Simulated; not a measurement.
# Ti2F6, PBE with spin-orbit coupling: a self-consistent calculation at fixed positions

Program: an electronic-structure code (development build), plane waves with its own PAW datasets. The cell is a known structure type with other elements put in, at an estimated volume. It was generated, and needn't be a real material.

## Input

Lengths are in Å, energies in eV and positions fractional. Keys for the starting density, mixing and convergence are left out.

```yaml
crystal:
  lattice:
    - [3.80821839, 0.0, 0.0]
    - [0.0, 7.61643679, 0.0]
    - [0.0, 0.0, 3.80821839]
  atoms:
    - { symbol: Ti, position: [0.0, 0.0, 0.0], spin: 1, spin_axis: [-0.04535, 0.27244, 0.9611] }
    - { symbol: Ti, position: [0.0, 0.5, 0.0], spin: 1, spin_axis: [-0.04535, 0.27244, 0.9611] }
    - { symbol: F, position: [0.5, 0.0, 0.0] }
    - { symbol: F, position: [0.5, 0.5, 0.0] }
    - { symbol: F, position: [0.0, 0.25, 0.0] }
    - { symbol: F, position: [0.0, 0.75, 0.0] }
    - { symbol: F, position: [0.0, 0.0, 0.5] }
    - { symbol: F, position: [0.0, 0.5, 0.5] }
kpoints:
  mp_grid: { grid: [5, 3, 5], shift: [0.0, 0.0, 0.0] }
magnetization:
  noncollinear: true
  spin_orbit: true
scf:
  occupations: { method: fermi_dirac }
hamiltonian:
  pseudopotentials: { kind: paw_fr }
  xc: pbe
basis:
  ecutwfc: 420
```

## Result

- Free energy: -9859.4032 eV per cell, -1232.4254 eV per atom (its zero depends on the PAW datasets)
- Energy extrapolated to zero smearing: -9859.3461 eV per cell
- Valence electrons: 66
- k-points at the start of the run: 38
- Spin: spinor wavefunctions
- Total spin moment of the cell: about (-0.1, 0.5, 1.9) μB

Electrons near each atom are the smooth valence density's integral over a sphere (radii in Å: Ti 1.40, F 0.96). The spheres may overlap, only waves up to 11 Å⁻¹ are summed, and the values aren't ionic charges. The spin moments are the program's own, under a smooth weight round each atom that overlaps its neighbours', so an atom can show some of a neighbour's spin and they needn't add up to the total.

| Atom | Electrons | Spin moment (x, y, z), μB |
|---|---|---|
| Ti 1 | 12.17 | -0.04, 0.22, 0.78 |
| Ti 2 | 12.17 | -0.04, 0.22, 0.78 |
| F 3 | 6.79 | -0.01, 0.03, 0.12 |
| F 4 | 6.79 | -0.01, 0.03, 0.12 |
| F 5 | 6.79 | -0.01, 0.03, 0.12 |
| F 6 | 6.79 | -0.01, 0.03, 0.12 |
| F 7 | 6.79 | -0.01, 0.03, 0.12 |
| F 8 | 6.79 | -0.01, 0.03, 0.12 |

Long-wave Fourier components of the smooth valence density, as its integral over the cell times exp(-iG·r), in electrons:

| h k l | d, Å | Re | Im |
|---|---|---|---|
| 0 2 0 | 3.808 | 28.8 | 0.00 |
| 0 0 1 | 3.808 | 28.8 | 0.00 |
| 1 0 0 | 3.808 | 28.8 | 0.00 |
| 0 2 1 | 2.693 | 2.95 | 0.00 |
| 0 2 -1 | 2.693 | 2.95 | 0.00 |
| 1 2 0 | 2.693 | 2.95 | 0.00 |
| 1 -2 0 | 2.693 | 2.95 | 0.00 |
| 1 0 1 | 2.693 | 2.95 | 0.00 |
| 1 0 -1 | 2.693 | 2.95 | 0.00 |
| 1 2 1 | 2.199 | -15.4 | 0.00 |
| 1 2 -1 | 2.199 | -15.4 | 0.00 |
| 1 -2 1 | 2.199 | -15.4 | 0.00 |
| 1 -2 -1 | 2.199 | -15.4 | 0.00 |
| 0 4 0 | 1.904 | 31.9 | 0.00 |

This state isn't known to be the ground state.
